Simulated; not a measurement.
# SnTl2As2Rh6, PBE: a self-consistent calculation at fixed positions

Program: an electronic-structure code (development build), plane waves with its own PAW datasets. The cell is a known structure type with other elements put in, then strained and with its atoms displaced. It was generated, and needn't be a real material.

## Input

Lengths are in Å, energies in eV and positions fractional. Keys for the starting density, mixing and convergence are left out.

```yaml
crystal:
  lattice:
    - [6.257041, 0.006039, -0.014762]
    - [-3.12329, 5.428182, 0.009214]
    - [-0.015832, 0.00227, 6.719508]
  atoms:
    - { symbol: Sn, position: [0.009388, 0.011858, 0.987698] }
    - { symbol: Tl, position: [0.326896, 0.686663, 0.382857] }
    - { symbol: Tl, position: [0.648033, 0.313416, 0.632157] }
    - { symbol: As, position: [0.349265, 0.669952, 0.924704] }
    - { symbol: As, position: [0.671098, 0.341463, 0.073649] }
    - { symbol: Rh, position: [0.215289, 0.34192, 0.757434] }
    - { symbol: Rh, position: [0.65891, 0.861774, 0.772369] }
    - { symbol: Rh, position: [0.129842, 0.804248, 0.770229] }
    - { symbol: Rh, position: [0.825045, 0.685515, 0.241619] }
    - { symbol: Rh, position: [0.361521, 0.149707, 0.224967] }
    - { symbol: Rh, position: [0.843913, 0.208794, 0.261196] }
kpoints:
  mp_grid: { grid: [4, 4, 3], shift: [0.0, 0.5, 0.0] }
magnetization:
  spin_polarized: false
scf:
  occupations: { method: fermi_dirac }
  lower_state_search: "off"
hamiltonian:
  pseudopotentials: { kind: paw }
  xc: pbe
basis:
  ecutwfc: 420
```

## Result

- Free energy: -77034.4347 eV per cell, -7003.1304 eV per atom (its zero depends on the PAW datasets)
- Energy extrapolated to zero smearing: -77034.3157 eV per cell
- Valence electrons: 172
- k-points at the start of the run: 24
- Spin: not polarised

Electrons near each atom are the smooth valence density's integral over a sphere (radii in Å: Sn 1.40, Tl 1.40, As 1.40, Rh 1.40). The spheres may overlap, only waves up to 11 Å⁻¹ are summed, and the values aren't ionic charges.

| Atom | Electrons |
|---|---|
| Sn 1 | 13.03 |
| Tl 2 | 11.18 |
| Tl 3 | 11.21 |
| As 4 | 15.47 |
| As 5 | 15.59 |
| Rh 6 | 16.48 |
| Rh 7 | 16.70 |
| Rh 8 | 16.42 |
| Rh 9 | 16.31 |
| Rh 10 | 16.66 |
| Rh 11 | 16.39 |

Long-wave Fourier components of the smooth valence density, as its integral over the cell times exp(-iG·r), in electrons:

| h k l | d, Å | Re | Im |
|---|---|---|---|
| 0 0 1 | 6.720 | 27.7 | 1.77 |
| 0 1 0 | 5.431 | 3.00 | -0.19 |
| 1 0 0 | 5.426 | -2.76 | 0.70 |
| 1 -1 0 | 5.417 | -1.27 | -3.50 |
| 1 0 -1 | 4.229 | -18.1 | 0.39 |
| 1 -1 -1 | 4.226 | 32.3 | -7.89 |
| 0 1 1 | 4.225 | -13.4 | 1.99 |
| 0 1 -1 | 4.223 | 26.5 | 0.78 |
| 1 0 1 | 4.214 | 27.3 | -1.99 |
| 1 -1 1 | 4.208 | -12.6 | 3.74 |
| 0 0 2 | 3.360 | -46.9 | 5.58 |
| 1 1 0 | 3.136 | 20.0 | 5.70 |
| 1 -2 0 | 3.131 | 20.9 | -2.33 |
| 2 -1 0 | 3.128 | 20.9 | -6.08 |

This state isn't known to be the ground state.
